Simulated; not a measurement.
# Eu4Te4Ge4, r2SCAN: a self-consistent calculation at fixed positions

Program: an electronic-structure code (development build), plane waves with its own PAW datasets. The cell is a known structure type with other elements put in, at an estimated volume. It was generated, and needn't be a real material.

## Input

Lengths are in Å, energies in eV and positions fractional. Keys for the starting density, mixing and convergence are left out.

```yaml
crystal:
  lattice:
    - [6.772789, 0.0, 0.0]
    - [0.0, 6.72348, 0.0]
    - [-2.707527, 0.0, 7.688425]
  atoms:
    - { symbol: Eu, position: [0.31761, 0.13482, 0.11322] }
    - { symbol: Eu, position: [0.18239, 0.63482, 0.38678] }
    - { symbol: Eu, position: [0.68239, 0.86518, 0.88678] }
    - { symbol: Eu, position: [0.81761, 0.36518, 0.61322] }
    - { symbol: Te, position: [0.92589, 0.10156, 0.314] }
    - { symbol: Te, position: [0.57411, 0.60156, 0.186] }
    - { symbol: Te, position: [0.07411, 0.89844, 0.686] }
    - { symbol: Te, position: [0.42589, 0.39844, 0.814] }
    - { symbol: Ge, position: [0.31759, 0.13233, 0.55401] }
    - { symbol: Ge, position: [0.18241, 0.63233, 0.94599] }
    - { symbol: Ge, position: [0.68241, 0.86767, 0.44599] }
    - { symbol: Ge, position: [0.81759, 0.36767, 0.05401] }
kpoints:
  mp_grid: { grid: [3, 3, 3], shift: [0.5, 0.5, 0.5] }
magnetization:
  spin_polarized: false
scf:
  occupations: { method: methfessel_paxton, width: 0.0113 }
hamiltonian:
  pseudopotentials: { kind: paw }
  xc: r2scan
basis:
  ecutwfc: 500
```

## Result

- Free energy: -80284.2640 eV per cell, -6690.3553 eV per atom (its zero depends on the PAW datasets)
- Energy extrapolated to zero smearing: -80284.2641 eV per cell
- Valence electrons: 188
- k-points at the start of the run: 10
- Spin: not polarised

Electrons near each atom are the smooth valence density's integral over a sphere (radii in Å: Eu 1.40, Te 1.40, Ge 1.40). The spheres may overlap, only waves up to 11 Å⁻¹ are summed, and the values aren't ionic charges.

| Atom | Electrons |
|---|---|
| Eu 1 | 14.66 |
| Eu 2 | 14.66 |
| Eu 3 | 14.66 |
| Eu 4 | 14.66 |
| Te 5 | 14.20 |
| Te 6 | 14.20 |
| Te 7 | 14.20 |
| Te 8 | 14.20 |
| Ge 9 | 12.88 |
| Ge 10 | 12.88 |
| Ge 11 | 12.88 |
| Ge 12 | 12.88 |

Long-wave Fourier components of the smooth valence density, as its integral over the cell times exp(-iG·r), in electrons:

| h k l | d, Å | Re | Im |
|---|---|---|---|
| 1 0 -1 | 5.987 | -21.3 | 0.00 |
| 0 1 1 | 5.061 | -20.2 | 0.00 |
| 0 1 -1 | 5.061 | -20.2 | 0.00 |
| 1 1 0 | 4.631 | 8.64 | 0.00 |
| 1 -1 0 | 4.631 | 8.64 | 0.00 |
| 1 1 -1 | 4.471 | 16.9 | 0.00 |
| 1 -1 -1 | 4.471 | -16.9 | 0.00 |
| 1 0 1 | 4.266 | -9.79 | 0.00 |
| 0 0 2 | 3.844 | 9.68 | 0.00 |
| 1 1 1 | 3.602 | -16.9 | 0.00 |
| 1 -1 1 | 3.602 | 16.9 | 0.00 |
| 1 1 -2 | 3.386 | 20.7 | 0.00 |
| 1 -1 -2 | 3.386 | 20.7 | 0.00 |
| 0 2 0 | 3.362 | 2.75 | 0.00 |

This state isn't known to be the ground state.
